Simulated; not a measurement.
# B4Co4Nd2, PBE: a self-consistent calculation at fixed positions

Program: an electronic-structure code (development build), plane waves with its own PAW datasets. The cell is a slab in vacuum. It was generated, and needn't be a real material.

## Input

Lengths are in Å, energies in eV and positions fractional. Keys for the starting density, mixing and convergence are left out.

```yaml
crystal:
  lattice:
    - [5.1659, 0.0, 0.0]
    - [0.608769, -8.598765, 0.0]
    - [0.0, 0.0, 10.047679]
  atoms:
    - { symbol: B, position: [0.391599, 0.845615, 0.237229] }
    - { symbol: B, position: [0.860225, 0.00494, 0.143138] }
    - { symbol: B, position: [0.017386, 0.399346, 0.209557] }
    - { symbol: B, position: [0.906737, 0.684272, 0.039884] }
    - { symbol: Co, position: [0.620434, 0.84106, 0.085734] }
    - { symbol: Co, position: [0.9833, 0.464677, 0.034553] }
    - { symbol: Co, position: [0.125711, 0.845908, 0.090686] }
    - { symbol: Co, position: [0.786314, 0.231971, 0.155054] }
    - { symbol: Nd, position: [0.299041, 0.151261, 0.060508] }
    - { symbol: Nd, position: [0.456213, 0.543814, 0.123456] }
kpoints:
  mp_grid: { grid: [4, 2, 1], shift: [0.5, 0.0, 0.0] }
magnetization:
  spin_polarized: false
scf:
  occupations: { method: fermi_dirac }
  lower_state_search: "off"
hamiltonian:
  pseudopotentials: { kind: paw }
  xc: pbe
basis:
  ecutwfc: 420
```

## Result

- Free energy: -35778.9808 eV per cell, -3577.8981 eV per atom (its zero depends on the PAW datasets)
- Energy extrapolated to zero smearing: -35778.2991 eV per cell
- Valence electrons: 108
- k-points at the start of the run: 4
- Spin: not polarised

Electrons near each atom are the smooth valence density's integral over a sphere (radii in Å: B 1.15, Co 1.39, Nd 1.40). The spheres may overlap, only waves up to 11 Å⁻¹ are summed, and the values aren't ionic charges.

| Atom | Electrons |
|---|---|
| B 1 | 2.51 |
| B 2 | 2.77 |
| B 3 | 2.71 |
| B 4 | 2.91 |
| Co 5 | 17.10 |
| Co 6 | 17.03 |
| Co 7 | 17.13 |
| Co 8 | 16.80 |
| Nd 9 | 11.52 |
| Nd 10 | 11.54 |

Long-wave Fourier components of the smooth valence density, as the integral over the cell of the density times exp(-iG·r), in electrons:

| h k l | d, Å | Re | Im |
|---|---|---|---|
| 0 0 1 | 10.048 | 79.8 | -56.8 |
| 0 1 0 | 8.599 | 0.27 | 3.82 |
| 0 1 1 | 6.533 | -0.89 | 2.43 |
| 0 1 -1 | 6.533 | -0.54 | 9.17 |
| 1 0 0 | 5.153 | 9.32 | 4.87 |
| 0 0 2 | 5.024 | 26.7 | -69.8 |
| 1 0 1 | 4.585 | 15.9 | 0.62 |
| 1 0 -1 | 4.585 | 2.95 | 1.67 |
| 1 1 0 | 4.564 | -0.66 | -10.7 |
| 0 1 2 | 4.338 | 1.08 | 3.11 |
| 0 1 -2 | 4.338 | -7.98 | 14.4 |
| 0 2 0 | 4.299 | -7.04 | 18.6 |
| 1 -1 0 | 4.289 | -16.8 | 5.71 |
| 1 1 1 | 4.156 | -13.2 | -18.7 |

This state isn't known to be the ground state. Spin polarisation was switched off, and a magnetic state may lie much lower.
